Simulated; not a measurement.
# Au2Zn2, a composed functional: a self-consistent calculation at fixed positions

Program: an electronic-structure code (development build), plane waves with its own PAW datasets. The cell is strained, with displaced atoms. It was generated, and needn't be a real material.

## Input

Lengths are in Å, energies in eV and positions fractional. Keys for the starting density, mixing and convergence are left out.

```yaml
crystal:
  lattice:
    - [3.220666, -0.006387, -3.162395]
    - [0.010172, 3.158517, 0.016559]
    - [3.210578, 0.026731, 3.152307]
  atoms:
    - { symbol: Au, position: [0.004107, 0.991541, 0.980356] }
    - { symbol: Au, position: [0.512032, 0.999574, 0.500066] }
    - { symbol: Zn, position: [0.985417, 0.507116, 0.505884] }
    - { symbol: Zn, position: [0.508405, 0.48229, 0.004827] }
kpoints:
  mp_grid: { grid: [4, 6, 4], shift: [0.0, 0.0, 0.5] }
magnetization:
  spin_polarized: false
scf:
  occupations: { method: fermi_dirac }
  lower_state_search: "off"
hamiltonian:
  pseudopotentials: { kind: paw }
  xc: { exchange: r2scan, correlation: pbe }
basis:
  ecutwfc: 500
```

## Result

- Free energy: -32974.4510 eV per cell, -8243.6127 eV per atom (its zero depends on the PAW datasets)
- Energy extrapolated to zero smearing: -32974.4355 eV per cell
- Valence electrons: 62
- k-points at the start of the run: 48
- Spin: not polarised

Electrons near each atom are the smooth valence density's integral over a sphere (radii in Å: Au 1.40, Zn 1.40). The spheres may overlap, only waves up to 11 Å⁻¹ are summed, and the values aren't ionic charges.

| Atom | Electrons |
|---|---|
| Au 1 | 17.92 |
| Au 2 | 17.93 |
| Zn 3 | 11.34 |
| Zn 4 | 11.31 |

Long-wave Fourier components of the smooth valence density, as its integral over the cell times exp(-iG·r), in electrons:

| h k l | d, Å | Re | Im |
|---|---|---|---|
| 1 0 0 | 4.513 | 0.01 | 2.21 |
| 0 0 1 | 4.498 | -0.11 | 1.94 |
| 1 0 1 | 3.216 | 7.34 | 0.52 |
| 0 1 0 | 3.158 | 7.24 | 0.11 |
| 1 0 -1 | 3.157 | 7.10 | -3.69 |
| 0 1 1 | 2.599 | -0.16 | 0.50 |
| 1 -1 0 | 2.591 | -0.03 | -2.33 |
| 1 1 0 | 2.584 | 0.02 | 1.11 |
| 0 1 -1 | 2.570 | 0.05 | -1.88 |
| 1 1 1 | 2.260 | 30.9 | 0.92 |
| 2 0 0 | 2.256 | 30.7 | -1.18 |
| 0 0 2 | 2.249 | 30.6 | 1.12 |
| 1 -1 1 | 2.246 | 30.6 | -0.94 |
| 1 -1 -1 | 2.245 | 30.5 | -2.08 |

This state isn't known to be the ground state.
